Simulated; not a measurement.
# Ti2Ge2Mo2, RPBE: a self-consistent calculation at fixed positions

Program: an electronic-structure code (development build), plane waves with its own PAW datasets. The cell is a known structure type with other elements put in, then strained and with its atoms displaced. It was generated, and needn't be a real material.

## Input

Lengths are in Å, energies in eV and positions fractional. Keys for the starting density, mixing and convergence are left out.

```yaml
crystal:
  lattice:
    - [3.804111, -0.015733, 0.024809]
    - [-0.015733, 3.765994, -0.010702]
    - [0.0473, -0.020405, 7.241875]
  atoms:
    - { symbol: Ti, position: [0.753932, 0.244517, 0.961028] }
    - { symbol: Ti, position: [0.28475, 0.741417, 0.007877] }
    - { symbol: Ge, position: [0.288332, 0.333854, 0.224071] }
    - { symbol: Ge, position: [0.736463, 0.767248, 0.752143] }
    - { symbol: Mo, position: [0.236453, 0.291046, 0.626619] }
    - { symbol: Mo, position: [0.807273, 0.750384, 0.382092] }
kpoints:
  mp_grid: { grid: [5, 5, 3], shift: [0.0, 0.5, 0.0] }
magnetization:
  spin_polarized: false
scf:
  occupations: { method: fermi_dirac, width: 0.0227 }
  lower_state_search: "off"
hamiltonian:
  pseudopotentials: { kind: paw }
  xc: rpbe
basis:
  ecutwfc: 420
```

## Result

- Free energy: -23533.7725 eV per cell, -3922.2954 eV per atom (its zero depends on the PAW datasets)
- Energy extrapolated to zero smearing: -23533.7653 eV per cell
- Valence electrons: 80
- k-points at the start of the run: 38
- Spin: not polarised

Electrons near each atom are the smooth valence density's integral over a sphere (radii in Å: Ti 1.40, Ge 1.40, Mo 1.40). The spheres may overlap, only waves up to 11 Å⁻¹ are summed, and the values aren't ionic charges.

| Atom | Electrons |
|---|---|
| Ti 1 | 11.29 |
| Ti 2 | 11.34 |
| Ge 3 | 13.36 |
| Ge 4 | 13.45 |
| Mo 5 | 12.27 |
| Mo 6 | 12.30 |

Long-wave Fourier components of the smooth valence density, as its integral over the cell times exp(-iG·r), in electrons:

| h k l | d, Å | Re | Im |
|---|---|---|---|
| 0 0 1 | 7.241 | 5.75 | 2.77 |
| 1 0 0 | 3.804 | -1.04 | -0.10 |
| 0 1 0 | 3.766 | -6.92 | 1.74 |
| 0 0 2 | 3.621 | -4.37 | 0.01 |
| 1 0 1 | 3.386 | -15.7 | -1.33 |
| 1 0 -1 | 3.350 | 6.17 | -1.63 |
| 0 1 -1 | 3.349 | 5.48 | -6.35 |
| 0 1 1 | 3.333 | -4.45 | 3.15 |
| 1 -1 0 | 2.687 | 17.2 | 6.44 |
| 1 1 0 | 2.665 | -15.2 | 9.01 |
| 1 0 2 | 2.640 | -17.8 | 2.04 |
| 0 1 -2 | 2.617 | 14.9 | -3.43 |
| 1 0 -2 | 2.606 | 20.8 | -3.16 |
| 0 1 2 | 2.603 | -8.52 | 3.22 |

This state isn't known to be the ground state.
